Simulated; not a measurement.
# K2NaAlF5, r2SCAN: a self-consistent calculation at fixed positions

Program: an electronic-structure code (development build), plane waves with its own PAW datasets. The cell is a crystal's, with a point defect. It was generated, and needn't be a real material.

## Input

Lengths are in Å, energies in eV and positions fractional. Keys for the starting density, mixing and convergence are left out.

```yaml
crystal:
  lattice:
    - [0.019903, 4.030415, 4.139221]
    - [4.012622, 0.066738, 4.092386]
    - [4.057171, 4.02813, 0.022189]
  atoms:
    - { symbol: K, position: [0.243539, 0.242281, 0.266659] }
    - { symbol: K, position: [0.726555, 0.715202, 0.780386] }
    - { symbol: Na, position: [0.466791, 0.511268, 0.52021] }
    - { symbol: Al, position: [0.014839, 0.993702, 0.998143] }
    - { symbol: F, position: [0.203984, 0.782373, 0.241764] }
    - { symbol: F, position: [0.192379, 0.793306, 0.750752] }
    - { symbol: F, position: [0.808351, 0.203382, 0.747461] }
    - { symbol: F, position: [0.202468, 0.223101, 0.770881] }
    - { symbol: F, position: [0.76686, 0.752427, 0.257407] }
kpoints:
  mp_grid: { grid: [4, 4, 4], shift: [0.5, 0.0, 0.0] }
magnetization:
  spin_polarized: false
scf:
  occupations: { method: fermi_dirac }
  lower_state_search: "off"
hamiltonian:
  pseudopotentials: { kind: paw }
  xc: r2scan
total_charge: 1
basis:
  ecutwfc: 500
```

## Result

- Free energy: -9181.7310 eV per cell, -1020.1923 eV per atom (its zero depends on the PAW datasets)
- Energy extrapolated to zero smearing: -9181.7310 eV per cell
- Valence electrons: 64
- k-points at the start of the run: 32
- Spin: not polarised

Electrons near each atom are the smooth valence density's integral over a sphere (radii in Å: K 1.40, Na 1.40, Al 1.40, F 0.96). The spheres may overlap, only waves up to 11 Å⁻¹ are summed, and the values aren't ionic charges.

| Atom | Electrons |
|---|---|
| K 1 | 7.82 |
| K 2 | 7.81 |
| Na 3 | 8.52 |
| Al 4 | 4.11 |
| F 5 | 6.78 |
| F 6 | 6.79 |
| F 7 | 6.77 |
| F 8 | 6.80 |
| F 9 | 6.72 |

Long-wave Fourier components of the smooth valence density, as its integral over the cell times exp(-iG·r), in electrons:

| h k l | d, Å | Re | Im |
|---|---|---|---|
| 1 1 1 | 4.708 | -1.27 | 7.06 |
| 1 0 0 | 4.676 | 2.05 | -7.87 |
| 0 0 1 | 4.674 | -5.03 | 7.55 |
| 0 1 0 | 4.605 | -1.49 | 7.10 |
| 1 1 0 | 4.104 | 2.83 | -3.32 |
| 0 1 1 | 4.024 | 14.3 | 1.32 |
| 1 0 1 | 3.995 | 2.04 | 3.51 |
| 2 1 1 | 2.888 | 1.56 | 3.59 |
| 1 0 -1 | 2.883 | 10.9 | -0.28 |
| 1 2 1 | 2.865 | 11.5 | 1.94 |
| 1 1 2 | 2.858 | 10.9 | -2.62 |
| 0 1 -1 | 2.839 | 0.16 | -0.27 |
| 1 -1 0 | 2.813 | 13.4 | -0.92 |
| 2 1 0 | 2.477 | -2.68 | -7.48 |

This state isn't known to be the ground state.
